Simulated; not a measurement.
# Sn4Pd4Gd4, PBE: a self-consistent calculation at fixed positions

Program: an electronic-structure code (development build), plane waves with its own PAW datasets. The cell is a slab in vacuum. It was generated, and needn't be a real material.

## Input

Lengths are in Å, energies in eV and positions fractional. Keys for the starting density, mixing and convergence are left out.

```yaml
crystal:
  lattice:
    - [4.668509, 0.0, 0.0]
    - [0.000336, -7.329327, 0.0]
    - [0.0, 0.0, 23.70013166]
  atoms:
    - { symbol: Sn, position: [0.266534, 0.309342, 0.47198371] }
    - { symbol: Sn, position: [0.757812, 0.204736, 0.6413522] }
    - { symbol: Sn, position: [0.266163, 0.800396, 0.35909862] }
    - { symbol: Sn, position: [0.740163, 0.700724, 0.52341776] }
    - { symbol: Pd, position: [0.225177, 0.186455, 0.3586478] }
    - { symbol: Pd, position: [0.779652, 0.287709, 0.53536524] }
    - { symbol: Pd, position: [0.235081, 0.697991, 0.47146961] }
    - { symbol: Pd, position: [0.707123, 0.789245, 0.63650585] }
    - { symbol: Gd, position: [0.256717, 0.992133, 0.56645029] }
    - { symbol: Gd, position: [0.766712, 0.492786, 0.39542548] }
    - { symbol: Gd, position: [0.271469, 0.485534, 0.60526262] }
    - { symbol: Gd, position: [0.724683, 0.985721, 0.42958721] }
kpoints:
  mp_grid: { grid: [4, 3, 1], shift: [0.0, 0.5, 0.0] }
magnetization:
  spin_polarized: false
scf:
  occupations: { method: fermi_dirac }
  lower_state_search: "off"
hamiltonian:
  pseudopotentials: { kind: paw }
  xc: pbe
efield:
  axis: 3
  dipole_correction: true
basis:
  ecutwfc: 420
```

## Result

- Free energy: -89294.2009 eV per cell, -7441.1834 eV per atom (its zero depends on the PAW datasets)
- Energy extrapolated to zero smearing: -89292.3996 eV per cell
- Valence electrons: 200
- k-points at the start of the run: 7
- Spin: not polarised

Electrons near each atom are the smooth valence density's integral over a sphere (radii in Å: Sn 1.40, Pd 1.40, Gd 1.40). The spheres may overlap, only waves up to 11 Å⁻¹ are summed, and the values aren't ionic charges.

| Atom | Electrons |
|---|---|
| Sn 1 | 12.33 |
| Sn 2 | 12.25 |
| Sn 3 | 12.24 |
| Sn 4 | 12.39 |
| Pd 5 | 17.12 |
| Pd 6 | 17.33 |
| Pd 7 | 17.38 |
| Pd 8 | 17.12 |
| Gd 9 | 15.80 |
| Gd 10 | 15.78 |
| Gd 11 | 15.79 |
| Gd 12 | 15.82 |

Long-wave Fourier components of the smooth valence density, as its integral over the cell times exp(-iG·r), in electrons:

| h k l | d, Å | Re | Im |
|---|---|---|---|
| 0 0 1 | 23.700 | -163 | -0.31 |
| 0 0 2 | 11.850 | 77.2 | -0.29 |
| 0 0 3 | 7.900 | 5.23 | 1.61 |
| 0 1 0 | 7.329 | 0.52 | 0.58 |
| 0 1 1 | 7.002 | -0.04 | -3.44 |
| 0 1 -1 | 7.002 | 4.09 | 1.09 |
| 0 1 2 | 6.233 | -5.71 | 4.78 |
| 0 1 -2 | 6.233 | -8.20 | -0.10 |
| 0 0 4 | 5.925 | -41.8 | -2.50 |
| 0 1 3 | 5.373 | 12.5 | -3.09 |
| 0 1 -3 | 5.373 | 5.52 | -2.77 |
| 0 0 5 | 4.740 | 28.3 | 2.04 |
| 1 0 0 | 4.668 | -3.11 | -0.58 |
| 0 1 4 | 4.608 | -16.5 | -0.48 |

This state isn't known to be the ground state.
